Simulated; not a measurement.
# C4H8Cd3Zr, PBE: a self-consistent calculation at fixed positions

Program: an electronic-structure code (development build), plane waves with its own PAW datasets. The cell is a stack of two films. It was generated, and needn't be a real material.

## Input

Lengths are in Å, energies in eV and positions fractional. Keys for the starting density, mixing and convergence are left out.

```yaml
crystal:
  lattice:
    - [4.086545, -0.105386, -0.003643]
    - [0.114868, -4.80384, -0.104462]
    - [-0.007548, 0.198567, 8.863588]
  atoms:
    - { symbol: C, position: [0.715245, 0.051709, 0.054907] }
    - { symbol: C, position: [0.195695, 0.788466, 0.264651] }
    - { symbol: C, position: [0.237162, 0.320644, 0.065091] }
    - { symbol: C, position: [0.738279, 0.543399, 0.268099] }
    - { symbol: H, position: [0.580899, 0.773755, 0.156921] }
    - { symbol: H, position: [0.045568, 0.074702, 0.159389] }
    - { symbol: H, position: [0.421309, 0.053656, 0.395519] }
    - { symbol: H, position: [0.880975, 0.799455, 0.395138] }
    - { symbol: H, position: [0.371835, 0.538651, 0.400468] }
    - { symbol: H, position: [0.880815, 0.296605, 0.387054] }
    - { symbol: H, position: [0.574188, 0.310659, 0.164985] }
    - { symbol: H, position: [0.083353, 0.535653, 0.177648] }
    - { symbol: Cd, position: [0.221504, 0.931197, 0.841542] }
    - { symbol: Cd, position: [0.24274, 0.396374, 0.605003] }
    - { symbol: Cd, position: [0.723881, 0.886131, 0.622815] }
    - { symbol: Zr, position: [0.710211, 0.389194, 0.85162] }
kpoints:
  mp_grid: { grid: [5, 4, 2], shift: [0.5, 0.0, 0.0] }
magnetization:
  spin_polarized: false
scf:
  occupations: { method: fermi_dirac, width: 0.1068 }
  lower_state_search: "off"
hamiltonian:
  pseudopotentials: { kind: paw }
  xc: pbe
basis:
  ecutwfc: 420
```

## Result

- Free energy: -30055.7597 eV per cell, -1878.4850 eV per atom (its zero depends on the PAW datasets)
- Energy extrapolated to zero smearing: -30055.6522 eV per cell
- Valence electrons: 96
- k-points at the start of the run: 22
- Spin: not polarised

Electrons near each atom are the smooth valence density's integral over a sphere (radii in Å: C 1.06, H 0.66, Cd 1.40, Zr 1.40). The spheres may overlap, only waves up to 11 Å⁻¹ are summed, and the values aren't ionic charges.

| Atom | Electrons |
|---|---|
| C 1 | 3.29 |
| C 2 | 3.20 |
| C 3 | 3.31 |
| C 4 | 3.29 |
| H 5 | 0.51 |
| H 6 | 0.53 |
| H 7 | 0.49 |
| H 8 | 0.53 |
| H 9 | 0.53 |
| H 10 | 0.50 |
| H 11 | 0.58 |
| H 12 | 0.63 |
| Cd 13 | 18.80 |
| Cd 14 | 18.77 |
| Cd 15 | 18.77 |
| Zr 16 | 9.87 |

Long-wave Fourier components of the smooth valence density, as its integral over the cell times exp(-iG·r), in electrons:

| h k l | d, Å | Re | Im |
|---|---|---|---|
| 0 0 1 | 8.857 | -6.66 | 33.7 |
| 0 1 0 | 4.796 | 7.06 | 1.99 |
| 0 0 2 | 4.429 | -6.85 | -11.9 |
| 0 1 -1 | 4.297 | 8.28 | -12.9 |
| 0 1 1 | 4.141 | 6.55 | 6.79 |
| 1 0 0 | 4.083 | -0.72 | -7.92 |
| 1 0 -1 | 3.708 | -4.55 | -1.68 |
| 1 0 1 | 3.708 | 7.22 | -3.87 |
| 0 1 -2 | 3.328 | -0.21 | -14.5 |
| 1 1 0 | 3.188 | -6.74 | 5.90 |
| 0 1 2 | 3.184 | -6.46 | -1.62 |
| 1 -1 0 | 3.035 | 8.51 | 4.43 |
| 1 1 -1 | 3.028 | 20.9 | -16.4 |
| 1 0 -2 | 3.002 | -8.08 | -1.80 |

This state isn't known to be the ground state.
